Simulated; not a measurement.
# ZnAlF5Cl, r2SCAN: a self-consistent calculation at fixed positions

Program: an electronic-structure code (development build), plane waves with its own PAW datasets. The cell is a crystal's, with a point defect. It was generated, and needn't be a real material.

## Input

Lengths are in Å, energies in eV and positions fractional. Keys for the starting density, mixing and convergence are left out.

```yaml
crystal:
  lattice:
    - [-0.00165, 0.004541, 3.81951]
    - [4.119678, -3.464603, 1.904138]
    - [4.042034, 3.370481, -1.907524]
  atoms:
    - { symbol: Zn, position: [0.97923, 0.030337, 0.99267] }
    - { symbol: Al, position: [0.01452, 0.518476, 0.484432] }
    - { symbol: F, position: [0.035619, 0.731979, 0.746629] }
    - { symbol: F, position: [0.002084, 0.266082, 0.256682] }
    - { symbol: F, position: [0.496607, 0.485057, 0.509436] }
    - { symbol: F, position: [0.722685, 0.783632, 0.215929] }
    - { symbol: F, position: [0.277889, 0.194042, 0.777048] }
    - { symbol: Cl, position: [0.65141, 0.094614, 0.437618] }
kpoints:
  mp_grid: { grid: [5, 4, 4], shift: [0.5, 0.5, 0.5] }
magnetization:
  spin_polarized: false
scf:
  occupations: { method: fermi_dirac, width: 0.0871 }
  lower_state_search: "off"
hamiltonian:
  pseudopotentials: { kind: paw }
  xc: r2scan
total_charge: 1
basis:
  ecutwfc: 500
```

## Result

- Free energy: -9003.4944 eV per cell, -1125.4368 eV per atom (its zero depends on the PAW datasets)
- Energy extrapolated to zero smearing: -9003.4315 eV per cell
- Valence electrons: 56
- k-points at the start of the run: 40
- Spin: not polarised

Electrons near each atom are the smooth valence density's integral over a sphere (radii in Å: Zn 1.40, Al 1.40, F 0.96, Cl 1.28). The spheres may overlap, only waves up to 11 Å⁻¹ are summed, and the values aren't ionic charges.

| Atom | Electrons |
|---|---|
| Zn 1 | 10.58 |
| Al 2 | 3.13 |
| F 3 | 6.65 |
| F 4 | 6.70 |
| F 5 | 6.76 |
| F 6 | 6.70 |
| F 7 | 6.66 |
| Cl 8 | 5.92 |

Long-wave Fourier components of the smooth valence density, as its integral over the cell times exp(-iG·r), in electrons:

| h k l | d, Å | Re | Im |
|---|---|---|---|
| 0 1 0 | 5.302 | 8.84 | -5.20 |
| 0 0 1 | 5.183 | -0.54 | -1.10 |
| 0 1 1 | 4.080 | 11.7 | 0.96 |
| 1 0 -1 | 3.460 | 1.66 | -2.04 |
| 1 1 0 | 3.458 | 2.29 | 3.42 |
| 0 1 -1 | 3.419 | 13.7 | 1.60 |
| 1 0 0 | 3.338 | 10.5 | 2.66 |
| 1 1 -1 | 3.331 | 10.1 | -6.92 |
| 0 2 0 | 2.651 | -4.96 | -6.16 |
| 1 -1 -1 | 2.599 | -7.64 | 1.57 |
| 1 2 0 | 2.594 | -9.54 | -0.33 |
| 0 0 2 | 2.591 | -4.73 | 1.72 |
| 1 1 1 | 2.568 | -6.83 | -1.60 |
| 1 0 -2 | 2.567 | -8.55 | 3.03 |

This state isn't known to be the ground state.
